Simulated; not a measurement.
# TbRhIn5, r2SCAN: a self-consistent calculation at fixed positions

Program: an electronic-structure code (development build), plane waves with its own PAW datasets. The cell matches entry 4332287 of the Crystallography Open Database, at 0.975 times its volume per atom.

## Input

Lengths are in Å, energies in eV and positions fractional. Keys for the starting density, mixing and convergence are left out.

```yaml
crystal:
  lattice:
    - [4.56050464, 0.0, 0.0]
    - [0.0, 4.56050464, 0.0]
    - [0.0, 0.0, 7.3731463]
  atoms:
    - { symbol: Tb, position: [0.0, 0.0, 0.0], spin: 6.0 }
    - { symbol: Rh, position: [0.0, 0.0, 0.5], spin: 1.0 }
    - { symbol: In, position: [0.5, 0.5, 0.0] }
    - { symbol: In, position: [0.0, 0.5, 0.3019] }
    - { symbol: In, position: [0.5, 0.0, 0.3019] }
    - { symbol: In, position: [0.0, 0.5, 0.6981] }
    - { symbol: In, position: [0.5, 0.0, 0.6981] }
kpoints:
  mp_grid: { grid: [4, 4, 3], shift: [0.0, 0.0, 0.0] }
magnetization:
  spin_polarized: true
scf:
  occupations: { method: fermi_dirac, width: 0.0618 }
hamiltonian:
  pseudopotentials: { kind: paw }
  xc: r2scan
basis:
  ecutwfc: 500
```

## Result

- Free energy: -44434.9684 eV per cell, -6347.8526 eV per atom (its zero depends on the PAW datasets)
- Energy extrapolated to zero smearing: -44434.9484 eV per cell
- Valence electrons: 101
- k-points at the start of the run: 12
- Spin: collinear
- Total spin moment of the cell: about 5.9 μB

Electrons near each atom are the smooth valence density's integral over a sphere (radii in Å: Tb 1.40, Rh 1.40, In 1.40). The spheres may overlap, only waves up to 11 Å⁻¹ are summed, and the values aren't ionic charges. The spin moments are the program's own, from other spheres that don't overlap.

| Atom | Electrons | Spin moment, μB |
|---|---|---|
| Tb 1 | 16.80 | 6.00 |
| Rh 2 | 16.45 | -0.01 |
| In 3 | 11.54 | -0.04 |
| In 4 | 11.57 | -0.01 |
| In 5 | 11.57 | -0.01 |
| In 6 | 11.57 | -0.01 |
| In 7 | 11.57 | -0.01 |

Long-wave Fourier components of the smooth valence density, as the integral over the cell of the density times exp(-iG·r), in electrons:

| h k l | d, Å | Re | Im |
|---|---|---|---|
| 0 0 1 | 7.373 | -1.82 | 0.00 |
| 0 1 0 | 4.561 | 18.7 | 0.00 |
| 1 0 0 | 4.561 | 18.7 | 0.00 |
| 0 1 1 | 3.878 | -8.44 | 0.00 |
| 0 1 -1 | 3.878 | -8.44 | 0.00 |
| 1 0 1 | 3.878 | -8.44 | 0.00 |
| 1 0 -1 | 3.878 | -8.44 | 0.00 |
| 0 0 2 | 3.687 | 6.46 | 0.00 |
| 1 1 0 | 3.225 | -0.66 | 0.00 |
| 1 -1 0 | 3.225 | -0.66 | 0.00 |
| 1 1 1 | 2.954 | 17.7 | 0.00 |
| 1 1 -1 | 2.954 | 17.7 | 0.00 |
| 1 -1 1 | 2.954 | 17.7 | 0.00 |
| 1 -1 -1 | 2.954 | 17.7 | 0.00 |

This state isn't known to be the ground state. An open f shell has many self-consistent states, and a run often ends in a higher one.
